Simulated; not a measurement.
# TmAu2In, r2SCAN: a self-consistent calculation at fixed positions

Program: an electronic-structure code (development build), plane waves with its own PAW datasets. The cell is a crystal's, with a point defect. It was generated, and needn't be a real material.

## Input

Lengths are in Å, energies in eV and positions fractional. Keys for the starting density, mixing and convergence are left out.

```yaml
crystal:
  lattice:
    - [-0.024493, 3.393758, 3.413667]
    - [3.380865, 0.016924, 3.37225]
    - [3.385685, 3.357161, 0.012104]
  atoms:
    - { symbol: Tm, position: [0.282725, 0.246958, 0.245941] }
    - { symbol: Au, position: [0.77316, 0.760504, 0.74962] }
    - { symbol: Au, position: [0.450483, 0.538119, 0.519815] }
    - { symbol: In, position: [0.991706, 0.974177, 0.022161] }
kpoints:
  mp_grid: { grid: [5, 5, 5], shift: [0.5, 0.0, 0.0] }
magnetization:
  spin_polarized: false
scf:
  occupations: { method: fermi_dirac }
  lower_state_search: standard
hamiltonian:
  pseudopotentials: { kind: paw }
  xc: r2scan
basis:
  ecutwfc: 500
```

## Result

- Free energy: -44862.4053 eV per cell, -11215.6013 eV per atom (its zero depends on the PAW datasets)
- Energy extrapolated to zero smearing: -44862.2418 eV per cell
- Valence electrons: 74
- k-points at the start of the run: 63
- Spin: not polarised

Electrons near each atom are the smooth valence density's integral over a sphere (radii in Å: Tm 1.40, Au 1.40, In 1.40). The spheres may overlap, only waves up to 11 Å⁻¹ are summed, and the values aren't ionic charges.

| Atom | Electrons |
|---|---|
| Tm 1 | 21.09 |
| Au 2 | 17.92 |
| Au 3 | 18.01 |
| In 4 | 11.65 |

Long-wave Fourier components of the smooth valence density, as the integral over the cell of the density times exp(-iG·r), in electrons:

| h k l | d, Å | Re | Im |
|---|---|---|---|
| 1 0 0 | 3.946 | -5.99 | -7.43 |
| 1 1 1 | 3.908 | -5.06 | 5.29 |
| 0 0 1 | 3.889 | -4.53 | -3.29 |
| 0 1 0 | 3.882 | -3.42 | 1.02 |
| 0 1 1 | 3.395 | -9.29 | -4.37 |
| 1 1 0 | 3.386 | -8.12 | 8.55 |
| 1 0 1 | 3.367 | -8.31 | 6.53 |
| 1 0 -1 | 2.408 | 36.8 | 0.57 |
| 2 1 1 | 2.407 | 36.3 | -4.98 |
| 1 -1 0 | 2.397 | 36.2 | 0.42 |
| 1 2 1 | 2.388 | 36.8 | -5.65 |
| 1 1 2 | 2.384 | 37.3 | -5.70 |
| 0 1 -1 | 2.369 | 37.1 | 0.00 |
| 1 -1 -1 | 2.057 | 1.54 | -0.19 |

This state isn't known to be the ground state. Spin polarisation was switched off, and a magnetic state may lie much lower.
